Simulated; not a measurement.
# BePd, PBE: a self-consistent calculation at fixed positions

Program: an electronic-structure code (development build), plane waves with its own PAW datasets. The cell is a known structure type with other elements put in, at an estimated volume. It was generated, and needn't be a real material.

## Input

Lengths are in Å, energies in eV and positions fractional. Keys for the starting density, mixing and convergence are left out.

```yaml
crystal:
  lattice:
    - [2.570117, 0.0, 0.0]
    - [0.0, 2.570117, 0.0]
    - [0.0, 0.0, 3.082341]
  atoms:
    - { symbol: Be, position: [0.0, 0.0, 0.0] }
    - { symbol: Pd, position: [0.5, 0.5, 0.5] }
kpoints:
  mp_grid: { grid: [7, 7, 6], shift: [0.5, 0.5, 0.5] }
magnetization:
  spin_polarized: false
scf:
  occupations: { method: gaussian, width: 0.0138 }
  lower_state_search: "off"
hamiltonian:
  pseudopotentials: { kind: paw }
  xc: pbe
basis:
  ecutwfc: 420
```

## Result

- Free energy: -7066.4490 eV per cell, -3533.2245 eV per atom (its zero depends on the PAW datasets)
- Energy extrapolated to zero smearing: -7066.4490 eV per cell
- Valence electrons: 20
- k-points at the start of the run: 30
- Spin: not polarised

Electrons near each atom are the smooth valence density's integral over a sphere (radii in Å: Be 1.31, Pd 1.40). The spheres may overlap, only waves up to 11 Å⁻¹ are summed, and the values aren't ionic charges.

| Atom | Electrons |
|---|---|
| Be 1 | 2.48 |
| Pd 2 | 17.85 |

Long-wave Fourier components of the smooth valence density, as its integral over the cell times exp(-iG·r), in electrons:

| h k l | d, Å | Re | Im |
|---|---|---|---|
| 0 0 1 | 3.082 | -11.2 | 0.00 |
| 0 1 0 | 2.570 | -9.75 | 0.00 |
| 1 0 0 | 2.570 | -9.75 | 0.00 |
| 0 1 1 | 1.974 | 7.23 | 0.00 |
| 0 1 -1 | 1.974 | 7.23 | 0.00 |
| 1 0 1 | 1.974 | 7.23 | 0.00 |
| 1 0 -1 | 1.974 | 7.23 | 0.00 |
| 1 1 0 | 1.817 | 6.29 | 0.00 |
| 1 -1 0 | 1.817 | 6.29 | 0.00 |
| 1 1 1 | 1.565 | -4.73 | 0.00 |
| 1 1 -1 | 1.565 | -4.73 | 0.00 |
| 1 -1 1 | 1.565 | -4.73 | 0.00 |
| 1 -1 -1 | 1.565 | -4.73 | 0.00 |
| 0 0 2 | 1.541 | 4.39 | 0.00 |

This state isn't known to be the ground state.
